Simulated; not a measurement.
# Ba2B2O6Mg, r2SCAN: a self-consistent calculation at fixed positions

Program: an electronic-structure code (development build), plane waves with its own PAW datasets. The cell is strained, with displaced atoms. It was generated, and needn't be a real material.

## Input

Lengths are in Å, energies in eV and positions fractional. Keys for the starting density, mixing and convergence are left out.

```yaml
crystal:
  lattice:
    - [2.644777, 4.598003, 0.018139]
    - [-2.640043, 4.59527, -0.013299]
    - [0.030823, -3.061544, 5.35261]
  atoms:
    - { symbol: Ba, position: [0.219802, 0.220685, 0.662793] }
    - { symbol: Ba, position: [0.755353, 0.784688, 0.328909] }
    - { symbol: B, position: [0.430703, 0.397482, 0.23866] }
    - { symbol: B, position: [0.589864, 0.576105, 0.753872] }
    - { symbol: O, position: [0.261955, 0.705093, 0.230348] }
    - { symbol: O, position: [0.270954, 0.256007, 0.22181] }
    - { symbol: O, position: [0.708109, 0.245885, 0.216428] }
    - { symbol: O, position: [0.754023, 0.288818, 0.788903] }
    - { symbol: O, position: [0.304368, 0.741374, 0.777558] }
    - { symbol: O, position: [0.724746, 0.759239, 0.765144] }
    - { symbol: Mg, position: [0.017439, 0.983623, 0.011361] }
kpoints:
  mp_grid: { grid: [4, 4, 4], shift: [0.5, 0.5, 0.5] }
magnetization:
  spin_polarized: false
scf:
  occupations: { method: fermi_dirac }
  lower_state_search: "off"
hamiltonian:
  pseudopotentials: { kind: paw }
  xc: r2scan
basis:
  ecutwfc: 500
```

## Result

- Free energy: -17596.7483 eV per cell, -1599.7044 eV per atom (its zero depends on the PAW datasets)
- Energy extrapolated to zero smearing: -17596.7483 eV per cell
- Valence electrons: 72
- k-points at the start of the run: 32
- Spin: not polarised

Electrons near each atom are the smooth valence density's integral over a sphere (radii in Å: Ba 1.40, B 1.15, O 0.95, Mg 1.40). The spheres may overlap, only waves up to 11 Å⁻¹ are summed, and the values aren't ionic charges.

| Atom | Electrons |
|---|---|
| Ba 1 | 7.43 |
| Ba 2 | 7.44 |
| B 3 | 5.70 |
| B 4 | 5.26 |
| O 5 | 5.91 |
| O 6 | 5.97 |
| O 7 | 6.00 |
| O 8 | 5.91 |
| O 9 | 5.95 |
| O 10 | 5.88 |
| Mg 11 | 9.66 |

Long-wave Fourier components of the smooth valence density, as the integral over the cell of the density times exp(-iG·r), in electrons:

| h k l | d, Å | Re | Im |
|---|---|---|---|
| 0 0 1 | 5.354 | 7.75 | -0.79 |
| 1 0 0 | 4.420 | 1.16 | -0.48 |
| 1 1 -1 | 4.418 | 2.96 | 0.85 |
| 0 1 0 | 4.393 | 4.50 | 0.53 |
| 0 1 -1 | 3.995 | 9.69 | 0.35 |
| 1 1 0 | 3.991 | 9.42 | -0.57 |
| 1 0 -1 | 3.962 | 9.71 | -0.49 |
| 1 0 1 | 3.037 | 1.25 | -0.28 |
| 1 1 -2 | 3.022 | 1.04 | -0.44 |
| 0 1 1 | 3.005 | 1.09 | -0.69 |
| 0 0 2 | 2.677 | -21.8 | -1.22 |
| 2 1 -1 | 2.652 | 6.59 | 0.92 |
| 1 2 -1 | 2.650 | 5.91 | 2.19 |
| 1 -1 0 | 2.642 | 5.70 | 0.49 |

This state isn't known to be the ground state.
